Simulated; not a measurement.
# Zr2Ti2N4, RPBE: a self-consistent calculation at fixed positions

Program: an electronic-structure code (development build), plane waves with its own PAW datasets. The cell is a known structure type with other elements put in, at an estimated volume. It was generated, and needn't be a real material.

## Input

Lengths are in Å, energies in eV and positions fractional. Keys for the starting density, mixing and convergence are left out.

```yaml
crystal:
  lattice:
    - [3.69766872, 0.0, 0.0]
    - [0.0, 3.39388887, 0.0]
    - [0.0, 0.0, 7.08451244]
  atoms:
    - { symbol: Zr, position: [0.25, 0.75, 0.849] }
    - { symbol: Zr, position: [0.75, 0.25, 0.151] }
    - { symbol: Ti, position: [0.25, 0.75, 0.414] }
    - { symbol: Ti, position: [0.75, 0.25, 0.586] }
    - { symbol: "N", position: [0.25, 0.25, 0.5255] }
    - { symbol: "N", position: [0.75, 0.75, 0.4745] }
    - { symbol: "N", position: [0.25, 0.75, 0.1632] }
    - { symbol: "N", position: [0.75, 0.25, 0.8368] }
kpoints:
  mp_grid: { grid: [5, 5, 3], shift: [0.0, 0.5, 0.0] }
magnetization:
  spin_polarized: false
scf:
  occupations: { method: fermi_dirac }
  lower_state_search: "off"
hamiltonian:
  pseudopotentials: { kind: paw }
  xc: rpbe
basis:
  ecutwfc: 420
```

## Result

- Free energy: -14938.6455 eV per cell, -1867.3307 eV per atom (its zero depends on the PAW datasets)
- Energy extrapolated to zero smearing: -14938.6049 eV per cell
- Valence electrons: 68
- k-points at the start of the run: 18
- Spin: not polarised

Electrons near each atom are the smooth valence density's integral over a sphere (radii in Å: Zr 1.40, Ti 1.40, N 1.02). The spheres may overlap, only waves up to 11 Å⁻¹ are summed, and the values aren't ionic charges.

| Atom | Electrons |
|---|---|
| Zr 1 | 10.07 |
| Zr 2 | 10.07 |
| Ti 3 | 13.18 |
| Ti 4 | 13.18 |
| N 5 | 5.30 |
| N 6 | 5.30 |
| N 7 | 5.00 |
| N 8 | 5.00 |

Long-wave Fourier components of the smooth valence density, as its integral over the cell times exp(-iG·r), in electrons:

| h k l | d, Å | Re | Im |
|---|---|---|---|
| 0 0 1 | 7.085 | -10.8 | 0.00 |
| 0 0 2 | 3.542 | 7.23 | 0.00 |
| 1 0 1 | 3.278 | -2.66 | 0.00 |
| 1 0 -1 | 3.278 | 2.66 | 0.00 |
| 0 1 1 | 3.061 | 5.04 | 0.00 |
| 0 1 -1 | 3.061 | -5.04 | 0.00 |
| 1 0 2 | 2.558 | 13.4 | 0.00 |
| 1 0 -2 | 2.558 | -13.4 | 0.00 |
| 1 1 0 | 2.500 | 21.8 | 0.00 |
| 1 -1 0 | 2.500 | -21.8 | 0.00 |
| 0 1 2 | 2.451 | -16.3 | 0.00 |
| 0 1 -2 | 2.451 | 16.3 | 0.00 |
| 0 0 3 | 2.361 | -17.8 | 0.00 |
| 1 1 1 | 2.358 | 3.07 | 0.00 |

This state isn't known to be the ground state.
